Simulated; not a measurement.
# C2H6, revPBE: a self-consistent calculation at fixed positions

Program: an electronic-structure code (development build), plane waves with its own PAW datasets. The system is an isolated atom, molecule or cluster in a periodic box.

## Input

Lengths are in Å, energies in eV and positions fractional. Keys for the starting density, mixing and convergence are left out.

```yaml
crystal:
  lattice:
    - [9.054758, 0.0, 0.0]
    - [0.0, 9.940793, 0.0]
    - [0.0, 0.0, 9.277799]
  atoms:
    - { symbol: C, position: [0.514558796, 0.575250973, 0.501895578] }
    - { symbol: C, position: [0.485420373, 0.420589221, 0.498831543] }
    - { symbol: H, position: [0.410579878, 0.626015624, 0.486731375] }
    - { symbol: H, position: [0.56201559, 0.600880465, 0.599290575] }
    - { symbol: H, position: [0.586780808, 0.59703495, 0.415410242] }
    - { symbol: H, position: [0.589420122, 0.373984376, 0.516103789] }
    - { symbol: H, position: [0.43297429, 0.392731928, 0.400709425] }
    - { symbol: H, position: [0.414567551, 0.399404629, 0.585546074] }
kpoints:
  mp_grid: { grid: [1, 1, 1], shift: [0.0, 0.0, 0.0] }
magnetization:
  spin_polarized: false
scf:
  occupations: { method: gaussian, width: 0.0289 }
  lower_state_search: "off"
hamiltonian:
  pseudopotentials: { kind: paw }
  xc: revpbe
basis:
  ecutwfc: 420
```

## Result

- Free energy: -601.2524 eV per cell, -75.1566 eV per atom (its zero depends on the PAW datasets)
- Energy extrapolated to zero smearing: -601.2524 eV per cell
- Valence electrons: 14
- k-points at the start of the run: 1
- Spin: not polarised

Electrons near each atom are the smooth valence density's integral over a sphere (radii in Å: C 1.06, H 0.66). The spheres may overlap, only waves up to 11 Å⁻¹ are summed, and the values aren't ionic charges.

| Atom | Electrons |
|---|---|
| C 1 | 4.71 |
| C 2 | 4.70 |
| H 3 | 0.90 |
| H 4 | 0.96 |
| H 5 | 0.93 |
| H 6 | 0.92 |
| H 7 | 0.92 |
| H 8 | 0.94 |

Long-wave Fourier components of the smooth valence density, as its integral over the cell times exp(-iG·r), in electrons:

| h k l | d, Å | Re | Im |
|---|---|---|---|
| 0 1 0 | 9.941 | -11.2 | -0.14 |
| 0 0 1 | 9.278 | -12.7 | 0.04 |
| 1 0 0 | 9.055 | -12.5 | -0.02 |
| 0 1 1 | 6.783 | 10.1 | 0.08 |
| 0 1 -1 | 6.783 | 10.2 | 0.15 |
| 1 1 0 | 6.694 | 9.44 | 0.12 |
| 1 -1 0 | 6.694 | 10.7 | -0.12 |
| 1 0 1 | 6.480 | 11.4 | -0.02 |
| 1 0 -1 | 6.480 | 11.4 | 0.06 |
| 1 1 1 | 5.429 | -8.64 | -0.05 |
| 1 1 -1 | 5.429 | -8.77 | -0.15 |
| 1 -1 1 | 5.429 | -9.64 | 0.13 |
| 1 -1 -1 | 5.429 | -9.55 | 0.08 |
| 0 2 0 | 4.970 | 4.66 | 0.12 |

This state isn't known to be the ground state.
